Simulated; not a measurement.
# LaO6Ba2Ga, r2SCAN: a self-consistent calculation at fixed positions

Program: an electronic-structure code (development build), plane waves with its own PAW datasets. The cell is a known structure type with other elements put in, at an estimated volume. It was generated, and needn't be a real material.

## Input

Lengths are in Å, energies in eV and positions fractional. Keys for the starting density, mixing and convergence are left out.

```yaml
crystal:
  lattice:
    - [3.040675, 3.092551, 4.342585]
    - [3.0439, -3.071349, 4.342585]
    - [6.134599, 0.0, 0.0]
  atoms:
    - { symbol: La, position: [0.5, 0.5, 0.0] }
    - { symbol: O, position: [0.207, 0.749, 0.296] }
    - { symbol: O, position: [0.793, 0.251, 0.704] }
    - { symbol: O, position: [0.803, 0.247, 0.236] }
    - { symbol: O, position: [0.197, 0.753, 0.764] }
    - { symbol: Ba, position: [0.752, 0.74, 0.258] }
    - { symbol: Ba, position: [0.248, 0.26, 0.742] }
    - { symbol: Ga, position: [0.0, 0.0, 0.5] }
    - { symbol: O, position: [0.262, 0.188, 0.278] }
    - { symbol: O, position: [0.738, 0.812, 0.722] }
kpoints:
  mp_grid: { grid: [4, 4, 4], shift: [0.0, 0.0, 0.5] }
magnetization:
  spin_polarized: false
scf:
  occupations: { method: gaussian, width: 0.1584 }
  lower_state_search: "off"
hamiltonian:
  pseudopotentials: { kind: paw }
  xc: r2scan
basis:
  ecutwfc: 500
```

## Result

- Free energy: -25404.1208 eV per cell, -2540.4121 eV per atom (its zero depends on the PAW datasets)
- Energy extrapolated to zero smearing: -25404.0350 eV per cell
- Valence electrons: 80
- k-points at the start of the run: 32
- Spin: not polarised

Electrons near each atom are the smooth valence density's integral over a sphere (radii in Å: La 1.40, O 0.95, Ba 1.40, Ga 1.40). The spheres may overlap, only waves up to 11 Å⁻¹ are summed, and the values aren't ionic charges.

| Atom | Electrons |
|---|---|
| La 1 | 8.35 |
| O 2 | 5.61 |
| O 3 | 5.61 |
| O 4 | 5.61 |
| O 5 | 5.61 |
| Ba 6 | 7.33 |
| Ba 7 | 7.33 |
| Ga 8 | 12.82 |
| O 9 | 5.61 |
| O 10 | 5.61 |

Long-wave Fourier components of the smooth valence density, as its integral over the cell times exp(-iG·r), in electrons:

| h k l | d, Å | Re | Im |
|---|---|---|---|
| 1 0 0 | 5.032 | 9.62 | 0.00 |
| 0 0 1 | 5.024 | -8.45 | 0.00 |
| 0 1 0 | 5.021 | 7.23 | 0.00 |
| 1 1 1 | 4.997 | -7.84 | 0.00 |
| 0 1 1 | 4.349 | -16.5 | 0.00 |
| 1 0 1 | 4.347 | -16.4 | 0.00 |
| 1 1 0 | 4.343 | 16.0 | 0.00 |
| 1 0 -1 | 3.082 | -11.8 | 0.00 |
| 1 -1 0 | 3.082 | 11.1 | 0.00 |
| 0 1 -1 | 3.076 | -12.2 | 0.00 |
| 2 1 1 | 3.069 | -12.2 | 0.00 |
| 1 1 2 | 3.067 | 11.6 | 0.00 |
| 1 2 1 | 3.064 | -12.2 | 0.00 |
| 1 -1 -1 | 2.629 | -1.87 | 0.00 |

This state isn't known to be the ground state.
